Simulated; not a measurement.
# P6Sb2, r2SCAN: a self-consistent calculation at fixed positions

Program: an electronic-structure code (development build), plane waves with its own PAW datasets. The cell is disordered. It was generated, and needn't be a real material.

## Input

Lengths are in Å, energies in eV and positions fractional. Keys for the starting density, mixing and convergence are left out.

```yaml
crystal:
  lattice:
    - [6.176015, -0.471009, -0.828481]
    - [-1.111129, 6.908323, -1.545995]
    - [-0.910994, 0.02762, 4.675304]
  atoms:
    - { symbol: P, position: [0.708602, 0.271155, 0.65046] }
    - { symbol: P, position: [0.377284, 0.330598, 0.90955] }
    - { symbol: P, position: [0.773437, 0.652795, 0.204054] }
    - { symbol: P, position: [0.398158, 0.755975, 0.384885] }
    - { symbol: P, position: [0.030383, 0.636972, 0.8195] }
    - { symbol: P, position: [0.990899, 0.011554, 0.777811] }
    - { symbol: Sb, position: [0.072987, 0.363039, 0.29194] }
    - { symbol: Sb, position: [0.601959, 0.999682, 0.034365] }
kpoints:
  mp_grid: { grid: [3, 3, 4], shift: [0.5, 0.0, 0.0] }
magnetization:
  spin_polarized: false
scf:
  occupations: { method: fermi_dirac }
  lower_state_search: "off"
hamiltonian:
  pseudopotentials: { kind: paw }
  xc: r2scan
basis:
  ecutwfc: 500
```

## Result

- Free energy: -17545.8579 eV per cell, -2193.2322 eV per atom (its zero depends on the PAW datasets)
- Energy extrapolated to zero smearing: -17545.7724 eV per cell
- Valence electrons: 60
- k-points at the start of the run: 19
- Spin: not polarised

Electrons near each atom are the smooth valence density's integral over a sphere (radii in Å: P 1.39, Sb 1.40). The spheres may overlap, only waves up to 11 Å⁻¹ are summed, and the values aren't ionic charges.

| Atom | Electrons |
|---|---|
| P 1 | 4.05 |
| P 2 | 4.02 |
| P 3 | 3.98 |
| P 4 | 4.01 |
| P 5 | 4.02 |
| P 6 | 4.01 |
| Sb 7 | 12.85 |
| Sb 8 | 12.83 |

Long-wave Fourier components of the smooth valence density, as its integral over the cell times exp(-iG·r), in electrons:

| h k l | d, Å | Re | Im |
|---|---|---|---|
| 0 1 0 | 6.787 | 1.32 | -7.35 |
| 1 0 0 | 5.698 | 2.46 | 3.88 |
| 1 -1 0 | 5.101 | -11.4 | 15.2 |
| 0 0 1 | 4.361 | 9.15 | -8.41 |
| 1 0 -1 | 4.310 | -6.42 | 9.14 |
| 0 1 -1 | 4.194 | 12.8 | -5.00 |
| 1 1 0 | 3.876 | -15.7 | 3.89 |
| 1 1 -1 | 3.722 | -0.90 | -3.99 |
| 1 -1 -1 | 3.560 | -15.1 | -2.62 |
| 0 2 0 | 3.394 | 3.94 | 7.65 |
| 1 -2 0 | 3.343 | -10.8 | 1.54 |
| 0 1 1 | 3.302 | 6.99 | 6.12 |
| 1 -1 1 | 3.114 | 7.86 | 4.44 |
| 0 2 -1 | 3.093 | 2.86 | -3.36 |

This state isn't known to be the ground state.
